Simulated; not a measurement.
# Ga2Cu, PBE: a self-consistent calculation at fixed positions

Program: an electronic-structure code (development build), plane waves with its own PAW datasets. The cell is strained, with displaced atoms. It was generated, and needn't be a real material.

## Input

Lengths are in Å, energies in eV and positions fractional. Keys for the starting density, mixing and convergence are left out.

```yaml
crystal:
  lattice:
    - [2.816121, -0.054953, -0.006393]
    - [-0.054953, 2.748376, -0.036083]
    - [-0.013191, -0.074448, 5.694784]
  atoms:
    - { symbol: Ga, position: [0.473472, 0.495182, 0.286669] }
    - { symbol: Ga, position: [0.561877, 0.493727, 0.714629] }
    - { symbol: Cu, position: [0.006318, 0.007558, 0.990158] }
kpoints:
  mp_grid: { grid: [6, 7, 3], shift: [0.0, 0.5, 0.5] }
magnetization:
  spin_polarized: false
scf:
  occupations: { method: fermi_dirac }
  lower_state_search: "off"
hamiltonian:
  pseudopotentials: { kind: paw }
  xc: pbe
basis:
  ecutwfc: 420
```

## Result

- Free energy: -14191.3154 eV per cell, -4730.4385 eV per atom (its zero depends on the PAW datasets)
- Energy extrapolated to zero smearing: -14191.3029 eV per cell
- Valence electrons: 45
- k-points at the start of the run: 64
- Spin: not polarised

Electrons near each atom are the smooth valence density's integral over a sphere (radii in Å: Ga 1.40, Cu 1.40). The spheres may overlap, only waves up to 11 Å⁻¹ are summed, and the values aren't ionic charges.

| Atom | Electrons |
|---|---|
| Ga 1 | 12.16 |
| Ga 2 | 12.22 |
| Cu 3 | 18.84 |

Long-wave Fourier components of the smooth valence density, as its integral over the cell times exp(-iG·r), in electrons:

| h k l | d, Å | Re | Im |
|---|---|---|---|
| 0 0 1 | 5.693 | 12.3 | 1.10 |
| 0 0 2 | 2.847 | -1.71 | 1.89 |
| 1 0 0 | 2.814 | -2.62 | 1.31 |
| 0 1 0 | 2.746 | -3.31 | -1.27 |
| 1 0 -1 | 2.528 | 21.1 | -2.19 |
| 1 0 1 | 2.518 | 12.4 | 0.40 |
| 0 1 -1 | 2.499 | 16.7 | -1.31 |
| 0 1 1 | 2.448 | 16.7 | 0.30 |
| 1 0 -2 | 2.007 | 21.5 | -2.91 |
| 1 -1 0 | 2.006 | 24.5 | -1.85 |
| 0 1 -2 | 2.003 | 23.6 | -1.40 |
| 1 0 2 | 1.996 | 24.7 | -0.66 |
| 0 1 2 | 1.951 | 23.2 | 1.17 |
| 1 1 0 | 1.928 | 23.9 | -1.94 |

This state isn't known to be the ground state.
